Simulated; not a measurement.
# LaS2Rb, a composed functional: a self-consistent calculation at fixed positions

Program: an electronic-structure code (development build), plane waves with its own PAW datasets. The cell is a known structure type with other elements put in, then strained and with its atoms displaced. It was generated, and needn't be a real material.

## Input

Lengths are in Å, energies in eV and positions fractional. Keys for the starting density, mixing and convergence are left out.

```yaml
crystal:
  lattice:
    - [2.051413, 3.514099, -0.085288]
    - [-1.944941, 3.452627, -0.024111]
    - [-2.094759, 1.012347, 7.675949]
  atoms:
    - { symbol: La, position: [0.513873, 0.971416, 0.50863] }
    - { symbol: S, position: [0.249398, 0.541737, 0.703542] }
    - { symbol: S, position: [0.740059, 0.492303, 0.300839] }
    - { symbol: Rb, position: [0.992289, 0.985912, 0.987069] }
kpoints:
  mp_grid: { grid: [5, 6, 3], shift: [0.0, 0.0, 0.0] }
magnetization:
  spin_polarized: false
scf:
  occupations: { method: gaussian, width: 0.0356 }
  lower_state_search: "off"
hamiltonian:
  pseudopotentials: { kind: paw }
  xc: { exchange: r2scan, correlation: pbe }
basis:
  ecutwfc: 500
```

## Result

- Free energy: -11361.7444 eV per cell, -2840.4361 eV per atom (its zero depends on the PAW datasets)
- Energy extrapolated to zero smearing: -11361.7444 eV per cell
- Valence electrons: 32
- k-points at the start of the run: 46
- Spin: not polarised

Electrons near each atom are the smooth valence density's integral over a sphere (radii in Å: La 1.40, S 1.32, Rb 1.40). The spheres may overlap, only waves up to 11 Å⁻¹ are summed, and the values aren't ionic charges.

| Atom | Electrons |
|---|---|
| La 1 | 8.28 |
| S 2 | 5.55 |
| S 3 | 5.48 |
| Rb 4 | 7.52 |

Long-wave Fourier components of the smooth valence density, as its integral over the cell times exp(-iG·r), in electrons:

| h k l | d, Å | Re | Im |
|---|---|---|---|
| 0 0 1 | 7.658 | -4.68 | 1.13 |
| 0 0 2 | 3.829 | 4.63 | 0.43 |
| 1 1 0 | 3.457 | 1.23 | 0.13 |
| 1 0 0 | 3.448 | -0.19 | 0.65 |
| 1 0 -1 | 3.396 | 3.44 | -0.62 |
| 0 1 1 | 3.388 | 1.00 | 0.06 |
| 1 1 1 | 3.304 | 2.97 | 1.76 |
| 0 1 0 | 3.269 | 3.01 | 1.91 |
| 1 1 -1 | 3.018 | 13.1 | 0.53 |
| 0 1 2 | 2.952 | 12.6 | 0.63 |
| 1 0 1 | 2.941 | 13.0 | 0.07 |
| 1 0 -2 | 2.846 | 3.17 | -0.32 |
| 1 1 2 | 2.735 | 2.01 | 0.92 |
| 0 1 -1 | 2.730 | 2.39 | -0.95 |

This state isn't known to be the ground state.
